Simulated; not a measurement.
# Rh3Zr3As3, PBE: a self-consistent calculation at fixed positions

Program: an electronic-structure code (development build), plane waves with its own PAW datasets. The cell is a known structure type with other elements put in, at an estimated volume. It was generated, and needn't be a real material.

## Input

Lengths are in Å, energies in eV and positions fractional. Keys for the starting density, mixing and convergence are left out.

```yaml
crystal:
  lattice:
    - [6.706182, 0.0, 0.0]
    - [-3.353091, 5.807728, 0.0]
    - [0.0, 0.0, 3.905637]
  atoms:
    - { symbol: Rh, position: [0.261, 0.0, 0.0] }
    - { symbol: Rh, position: [0.739, 0.739, 0.0] }
    - { symbol: Rh, position: [0.0, 0.261, 0.0] }
    - { symbol: Zr, position: [0.588, 0.0, 0.5] }
    - { symbol: Zr, position: [0.412, 0.412, 0.5] }
    - { symbol: Zr, position: [0.0, 0.588, 0.5] }
    - { symbol: As, position: [0.0, 0.0, 0.5] }
    - { symbol: As, position: [0.3333, 0.6667, 0.0] }
    - { symbol: As, position: [0.6667, 0.3333, 0.0] }
kpoints:
  mp_grid: { grid: [3, 3, 5], shift: [0.0, 0.0, 0.0] }
magnetization:
  spin_polarized: false
scf:
  occupations: { method: fermi_dirac }
  lower_state_search: "off"
hamiltonian:
  pseudopotentials: { kind: paw }
  xc: pbe
basis:
  ecutwfc: 420
```

## Result

- Free energy: -46337.7172 eV per cell, -5148.6352 eV per atom (its zero depends on the PAW datasets)
- Energy extrapolated to zero smearing: -46337.6410 eV per cell
- Valence electrons: 132
- k-points at the start of the run: 12
- Spin: not polarised

Electrons near each atom are the smooth valence density's integral over a sphere (radii in Å: Rh 1.40, Zr 1.40, As 1.40). The spheres may overlap, only waves up to 11 Å⁻¹ are summed, and the values aren't ionic charges.

| Atom | Electrons |
|---|---|
| Rh 1 | 16.42 |
| Rh 2 | 16.42 |
| Rh 3 | 16.42 |
| Zr 4 | 10.05 |
| Zr 5 | 10.05 |
| Zr 6 | 10.05 |
| As 7 | 14.43 |
| As 8 | 14.55 |
| As 9 | 14.55 |

Long-wave Fourier components of the smooth valence density, as the integral over the cell of the density times exp(-iG·r), in electrons:

| h k l | d, Å | Re | Im |
|---|---|---|---|
| 0 1 0 | 5.808 | 6.07 | 0.00 |
| 1 0 0 | 5.808 | 6.07 | 0.00 |
| 1 -1 0 | 5.808 | 6.05 | 0.00 |
| 0 0 1 | 3.906 | 27.2 | 0.00 |
| 1 1 0 | 3.353 | 10.7 | -12.1 |
| 1 -2 0 | 3.353 | 10.7 | -12.1 |
| 2 -1 0 | 3.353 | 10.7 | 12.1 |
| 1 0 1 | 3.241 | -6.79 | 0.00 |
| 1 0 -1 | 3.241 | -6.79 | 0.00 |
| 0 1 1 | 3.241 | -6.79 | 0.00 |
| 0 1 -1 | 3.241 | -6.79 | 0.00 |
| 1 -1 1 | 3.241 | -6.80 | 0.00 |
| 1 -1 -1 | 3.241 | -6.80 | 0.00 |
| 0 2 0 | 2.904 | 0.41 | 0.00 |

This state isn't known to be the ground state.
